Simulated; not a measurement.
# Dy2Au2, PBE +U: a self-consistent calculation at fixed positions

Program: an electronic-structure code (development build), plane waves with its own PAW datasets. The cell matches entry 1510119 of the Crystallography Open Database, at 0.987 times its volume per atom.

## Input

Lengths are in Å, energies in eV and positions fractional. Keys for the starting density, mixing and convergence are left out.

```yaml
crystal:
  lattice:
    - [3.53953139, 0.0, 0.0]
    - [0.0, 3.53953139, 0.0]
    - [0.0, 0.0, 7.07906278]
  atoms:
    - { symbol: Dy, position: [0.5, 0.5, 0.25], spin: 5.0 }
    - { symbol: Dy, position: [0.5, 0.5, 0.75], spin: 5.0 }
    - { symbol: Au, position: [0.0, 0.0, 0.0], spin: 0.0 }
    - { symbol: Au, position: [0.0, 0.0, 0.5], spin: 0.0 }
kpoints:
  mp_grid: { grid: [5, 5, 3], shift: [0.0, 0.0, 0.0] }
magnetization:
  spin_polarized: true
scf:
  occupations: { method: tetrahedron }
hamiltonian:
  pseudopotentials: { kind: paw }
  xc: pbe
  hubbard:
    projectors: all-electron-ortho-atomic
    sites: [{ species: Dy, l: f, u_eff: 6.93 }]
basis:
  ecutwfc: 420
```

## Result

- Free energy: -47511.3606 eV per cell, -11877.8402 eV per atom (its zero depends on the PAW datasets)
- Valence electrons: 78
- k-points at the start of the run: 38 (the crystal's symmetry wasn't imposed)
- Spin: collinear
- Total spin moment of the cell: about 10.4 μB

Electrons near each atom are the smooth valence density's integral over a sphere (radii in Å: Dy 1.40, Au 1.40). The spheres may overlap, only waves up to 11 Å⁻¹ are summed, and the values aren't ionic charges. The spin moments are the program's own, from other spheres that don't overlap.

| Atom | Electrons | Spin moment, μB |
|---|---|---|
| Dy 1 | 17.74 | 5.09 |
| Dy 2 | 17.74 | 5.09 |
| Au 3 | 17.95 | 0.00 |
| Au 4 | 17.95 | 0.00 |

Long-wave Fourier components of the smooth valence density, as its integral over the cell times exp(-iG·r), in electrons:

| h k l | d, Å | Re | Im |
|---|---|---|---|
| 0 0 2 | 3.539 | -1.08 | 0.00 |
| 0 1 0 | 3.539 | -1.05 | 0.00 |
| 1 0 0 | 3.539 | -1.05 | 0.00 |
| 0 1 2 | 2.503 | 40.8 | 0.00 |
| 0 1 -2 | 2.503 | 40.8 | 0.00 |
| 1 0 2 | 2.503 | 40.8 | 0.00 |
| 1 0 -2 | 2.503 | 40.8 | 0.00 |
| 1 1 0 | 2.503 | 40.8 | 0.00 |
| 1 -1 0 | 2.503 | 40.8 | 0.00 |
| 1 1 2 | 2.043 | -3.17 | 0.00 |
| 1 1 -2 | 2.043 | -3.17 | 0.00 |
| 1 -1 2 | 2.043 | -3.17 | 0.00 |
| 1 -1 -2 | 2.043 | -3.17 | 0.00 |
| 0 0 4 | 1.770 | 25.5 | 0.00 |

This state isn't known to be the ground state. An open f shell has many self-consistent states, and a run often ends in a higher one.
